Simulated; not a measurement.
# Cd4P6Cl2, a composed functional: a self-consistent calculation at fixed positions

Program: an electronic-structure code (development build), plane waves with its own PAW datasets. The cell is strained, with displaced atoms. It was generated, and needn't be a real material.

## Input

Lengths are in Å, energies in eV and positions fractional. Keys for the starting density, mixing and convergence are left out.

```yaml
crystal:
  lattice:
    - [4.074695, 4.581477, -0.005552]
    - [4.05772, -4.566419, 0.043148]
    - [1.409499, 0.042897, -7.526612]
  atoms:
    - { symbol: Cd, position: [0.147127, 0.839211, 0.014106] }
    - { symbol: Cd, position: [0.857055, 0.211153, 0.485939] }
    - { symbol: Cd, position: [0.645659, 0.37468, 0.897897] }
    - { symbol: Cd, position: [0.357354, 0.617144, 0.408433] }
    - { symbol: P, position: [0.172017, 0.103575, 0.694146] }
    - { symbol: P, position: [0.065628, 0.176883, 0.196518] }
    - { symbol: P, position: [0.018433, 0.464595, 0.950685] }
    - { symbol: P, position: [0.44659, 0.001215, 0.437515] }
    - { symbol: P, position: [0.40752, 0.303575, 0.210839] }
    - { symbol: P, position: [0.308719, 0.366727, 0.739492] }
    - { symbol: Cl, position: [0.60588, 0.884956, 0.998318] }
    - { symbol: Cl, position: [0.917102, 0.589283, 0.506242] }
kpoints:
  mp_grid: { grid: [3, 3, 3], shift: [0.5, 0.0, 0.0] }
magnetization:
  spin_polarized: false
scf:
  occupations: { method: fermi_dirac }
  lower_state_search: "off"
hamiltonian:
  pseudopotentials: { kind: paw }
  xc: { exchange: { rpbe: 0.2, rpw86: 0.8 }, correlation: lyp }
basis:
  ecutwfc: 420
```

## Result

- Free energy: -39957.9175 eV per cell, -3329.8265 eV per atom (its zero depends on the PAW datasets)
- Energy extrapolated to zero smearing: -39957.9109 eV per cell
- Valence electrons: 124
- k-points at the start of the run: 14
- Spin: not polarised

Electrons near each atom are the smooth valence density's integral over a sphere (radii in Å: Cd 1.40, P 1.39, Cl 1.28). The spheres may overlap, only waves up to 11 Å⁻¹ are summed, and the values aren't ionic charges.

| Atom | Electrons |
|---|---|
| Cd 1 | 18.72 |
| Cd 2 | 18.85 |
| Cd 3 | 18.84 |
| Cd 4 | 18.81 |
| P 5 | 5.00 |
| P 6 | 4.62 |
| P 7 | 4.53 |
| P 8 | 4.37 |
| P 9 | 4.62 |
| P 10 | 5.13 |
| Cl 11 | 6.17 |
| Cl 12 | 6.29 |

Long-wave Fourier components of the smooth valence density, as its integral over the cell times exp(-iG·r), in electrons:

| h k l | d, Å | Re | Im |
|---|---|---|---|
| 0 0 1 | 7.533 | 0.12 | -2.14 |
| 1 0 0 | 6.027 | 1.21 | -5.82 |
| 0 1 0 | 6.017 | -11.4 | -8.89 |
| 1 0 1 | 5.071 | -15.6 | -2.83 |
| 0 1 1 | 5.025 | 19.5 | 6.67 |
| 1 -1 0 | 4.574 | -17.5 | -1.70 |
| 0 1 -1 | 4.433 | -3.71 | 14.0 |
| 1 0 -1 | 4.410 | 9.60 | -3.17 |
| 1 1 0 | 4.000 | 43.7 | -6.23 |
| 1 -1 1 | 3.928 | 21.7 | -39.7 |
| 1 -1 -1 | 3.891 | -12.6 | -42.6 |
| 1 1 1 | 3.829 | 2.64 | 1.69 |
| 0 0 2 | 3.766 | 44.7 | 26.8 |
| 1 0 2 | 3.420 | 5.25 | -10.5 |

This state isn't known to be the ground state.
